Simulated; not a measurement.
# Ta5As4, RPBE: a self-consistent calculation at fixed positions

Program: an electronic-structure code (development build), plane waves with its own PAW datasets. The cell is strained, with displaced atoms. It was generated, and needn't be a real material.

## Input

Lengths are in Å, energies in eV and positions fractional. Keys for the starting density, mixing and convergence are left out.

```yaml
crystal:
  lattice:
    - [-0.019849, -0.021559, 3.445369]
    - [4.899615, -4.927611, 1.725127]
    - [4.913045, 4.921191, -1.78183]
  atoms:
    - { symbol: Ta, position: [0.980898, 0.993794, 0.011311] }
    - { symbol: As, position: [0.308981, 0.764815, 0.346763] }
    - { symbol: As, position: [0.019629, 0.650042, 0.760931] }
    - { symbol: As, position: [0.716328, 0.243165, 0.680744] }
    - { symbol: As, position: [0.970278, 0.322234, 0.240345] }
    - { symbol: Ta, position: [0.322916, 0.936134, 0.664164] }
    - { symbol: Ta, position: [0.314084, 0.333543, 0.938392] }
    - { symbol: Ta, position: [0.638213, 0.05757, 0.323562] }
    - { symbol: Ta, position: [0.641346, 0.66403, 0.042428] }
kpoints:
  mp_grid: { grid: [6, 3, 3], shift: [0.0, 0.5, 0.0] }
magnetization:
  spin_polarized: false
scf:
  occupations: { method: fermi_dirac, width: 0.0111 }
  lower_state_search: "off"
hamiltonian:
  pseudopotentials: { kind: paw }
  xc: rpbe
basis:
  ecutwfc: 420
```

## Result

- Free energy: -69175.5667 eV per cell, -7686.1741 eV per atom (its zero depends on the PAW datasets)
- Energy extrapolated to zero smearing: -69175.5664 eV per cell
- Valence electrons: 125
- k-points at the start of the run: 28
- Spin: not polarised

Electrons near each atom are the smooth valence density's integral over a sphere (radii in Å: Ta 1.40, As 1.40). The spheres may overlap, only waves up to 11 Å⁻¹ are summed, and the values aren't ionic charges.

| Atom | Electrons |
|---|---|
| Ta 1 | 11.37 |
| As 2 | 14.34 |
| As 3 | 14.42 |
| As 4 | 14.36 |
| As 5 | 14.37 |
| Ta 6 | 11.26 |
| Ta 7 | 11.42 |
| Ta 8 | 11.40 |
| Ta 9 | 11.32 |

Long-wave Fourier components of the smooth valence density, as its integral over the cell times exp(-iG·r), in electrons:

| h k l | d, Å | Re | Im |
|---|---|---|---|
| 0 1 0 | 6.948 | 8.52 | -0.52 |
| 0 0 1 | 6.939 | 9.90 | 1.23 |
| 0 1 -1 | 4.913 | -9.37 | 2.45 |
| 0 1 1 | 4.906 | -10.8 | -5.72 |
| 0 2 0 | 3.474 | -20.4 | 0.27 |
| 0 0 2 | 3.469 | -21.1 | 1.87 |
| 1 1 -1 | 3.264 | 9.12 | 2.69 |
| 1 0 -1 | 3.262 | 7.94 | -0.05 |
| 1 1 0 | 3.239 | 9.30 | -3.22 |
| 1 0 0 | 3.238 | 6.70 | 0.00 |
| 0 2 -1 | 3.108 | -2.78 | -1.85 |
| 0 1 -2 | 3.106 | 12.7 | 7.14 |
| 0 2 1 | 3.105 | 13.6 | -0.58 |
| 0 1 2 | 3.102 | -3.98 | 3.54 |

This state isn't known to be the ground state.
